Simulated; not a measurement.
# MnSnNi2, r2SCAN: a self-consistent calculation at fixed positions

Program: an electronic-structure code (development build), plane waves with its own PAW datasets. The cell is a known structure type with other elements put in, at an estimated volume. It was generated, and needn't be a real material.

## Input

Lengths are in Å, energies in eV and positions fractional. Keys for the starting density, mixing and convergence are left out.

```yaml
crystal:
  lattice:
    - [0.0, 3.084783, 3.084783]
    - [3.084783, 0.0, 3.084783]
    - [3.084783, 3.084783, 0.0]
  atoms:
    - { symbol: Mn, position: [0.5, 0.5, 0.5] }
    - { symbol: Sn, position: [0.0, 0.0, 0.0] }
    - { symbol: Ni, position: [0.25, 0.25, 0.25] }
    - { symbol: Ni, position: [0.75, 0.75, 0.75] }
kpoints:
  mp_grid: { grid: [5, 5, 5], shift: [0.0, 0.0, 0.0] }
magnetization:
  spin_polarized: false
scf:
  occupations: { method: fermi_dirac }
  lower_state_search: "off"
hamiltonian:
  pseudopotentials: { kind: paw }
  xc: r2scan
basis:
  ecutwfc: 500
```

## Result

- Free energy: -21631.3888 eV per cell, -5407.8472 eV per atom (its zero depends on the PAW datasets)
- Energy extrapolated to zero smearing: -21631.2323 eV per cell
- Valence electrons: 65
- k-points at the start of the run: 10
- Spin: not polarised

Electrons near each atom are the smooth valence density's integral over a sphere (radii in Å: Mn 1.40, Sn 1.40, Ni 1.38). The spheres may overlap, only waves up to 11 Å⁻¹ are summed, and the values aren't ionic charges.

| Atom | Electrons |
|---|---|
| Mn 1 | 14.21 |
| Sn 2 | 12.29 |
| Ni 3 | 17.69 |
| Ni 4 | 17.69 |

Long-wave Fourier components of the smooth valence density, as its integral over the cell times exp(-iG·r), in electrons:

| h k l | d, Å | Re | Im |
|---|---|---|---|
| 0 0 1 | 3.562 | -2.13 | 0.00 |
| 0 1 0 | 3.562 | -2.13 | 0.00 |
| 1 0 0 | 3.562 | -2.13 | 0.00 |
| 1 1 1 | 3.562 | -2.13 | 0.00 |
| 0 1 1 | 3.085 | -8.77 | 0.00 |
| 1 0 1 | 3.085 | -8.77 | 0.00 |
| 1 1 0 | 3.085 | -8.77 | 0.00 |
| 0 1 -1 | 2.181 | 36.4 | 0.00 |
| 1 0 -1 | 2.181 | 36.4 | 0.00 |
| 1 1 2 | 2.181 | 36.4 | 0.00 |
| 1 2 1 | 2.181 | 36.4 | 0.00 |
| 1 -1 0 | 2.181 | 36.4 | 0.00 |
| 2 1 1 | 2.181 | 36.4 | 0.00 |
| 0 1 2 | 1.860 | -2.19 | 0.00 |

This state isn't known to be the ground state.
